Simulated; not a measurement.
# I4Cu2Si2, PBE: a self-consistent calculation at fixed positions

Program: an electronic-structure code (development build), plane waves with its own PAW datasets. The cell is a known structure type with other elements put in, at an estimated volume. It was generated, and needn't be a real material.

## Input

Lengths are in Å, energies in eV and positions fractional. Keys for the starting density, mixing and convergence are left out.

```yaml
crystal:
  lattice:
    - [3.893852, 5.848185, 0.0]
    - [3.893852, -5.848185, 0.0]
    - [0.0, 0.0, -4.906133]
  atoms:
    - { symbol: I, position: [0.61563, 0.80977, 0.75] }
    - { symbol: I, position: [0.38437, 0.19023, 0.25] }
    - { symbol: I, position: [0.80977, 0.61563, 0.25] }
    - { symbol: I, position: [0.19023, 0.38437, 0.75] }
    - { symbol: Cu, position: [0.6747, 0.3253, 0.75] }
    - { symbol: Cu, position: [0.3253, 0.6747, 0.25] }
    - { symbol: Si, position: [0.13117, 0.86883, 0.75] }
    - { symbol: Si, position: [0.86883, 0.13117, 0.25] }
kpoints:
  mp_grid: { grid: [3, 3, 4], shift: [0.0, 0.0, 0.5] }
magnetization:
  spin_polarized: false
scf:
  occupations: { method: gaussian, width: 0.0411 }
  lower_state_search: "off"
hamiltonian:
  pseudopotentials: { kind: paw }
  xc: pbe
basis:
  ecutwfc: 420
```

## Result

- Free energy: -44566.9585 eV per cell, -5570.8698 eV per atom (its zero depends on the PAW datasets)
- Energy extrapolated to zero smearing: -44566.9545 eV per cell
- Valence electrons: 114
- k-points at the start of the run: 8
- Spin: not polarised

Electrons near each atom are the smooth valence density's integral over a sphere (radii in Å: I 1.40, Cu 1.40, Si 1.40). The spheres may overlap, only waves up to 11 Å⁻¹ are summed, and the values aren't ionic charges.

| Atom | Electrons |
|---|---|
| I 1 | 15.02 |
| I 2 | 15.02 |
| I 3 | 15.02 |
| I 4 | 15.02 |
| Cu 5 | 17.97 |
| Cu 6 | 17.97 |
| Si 7 | 2.52 |
| Si 8 | 2.52 |

Long-wave Fourier components of the smooth valence density, as its integral over the cell times exp(-iG·r), in electrons:

| h k l | d, Å | Re | Im |
|---|---|---|---|
| 0 1 0 | 6.482 | -23.5 | 0.00 |
| 1 0 0 | 6.482 | -23.5 | 0.00 |
| 1 -1 0 | 5.848 | -1.01 | 0.00 |
| 0 1 1 | 3.912 | 19.6 | 0.00 |
| 0 1 -1 | 3.912 | -19.6 | 0.00 |
| 1 0 1 | 3.912 | -19.6 | 0.00 |
| 1 0 -1 | 3.912 | 19.6 | 0.00 |
| 1 1 0 | 3.894 | -8.05 | 0.00 |
| 1 -1 1 | 3.759 | -16.0 | 0.00 |
| 1 -1 -1 | 3.759 | 16.0 | 0.00 |
| 1 -2 0 | 3.486 | 31.1 | 0.00 |
| 2 -1 0 | 3.486 | 31.1 | 0.00 |
| 0 2 0 | 3.241 | -30.9 | 0.00 |
| 2 0 0 | 3.241 | -30.9 | 0.00 |

This state isn't known to be the ground state.
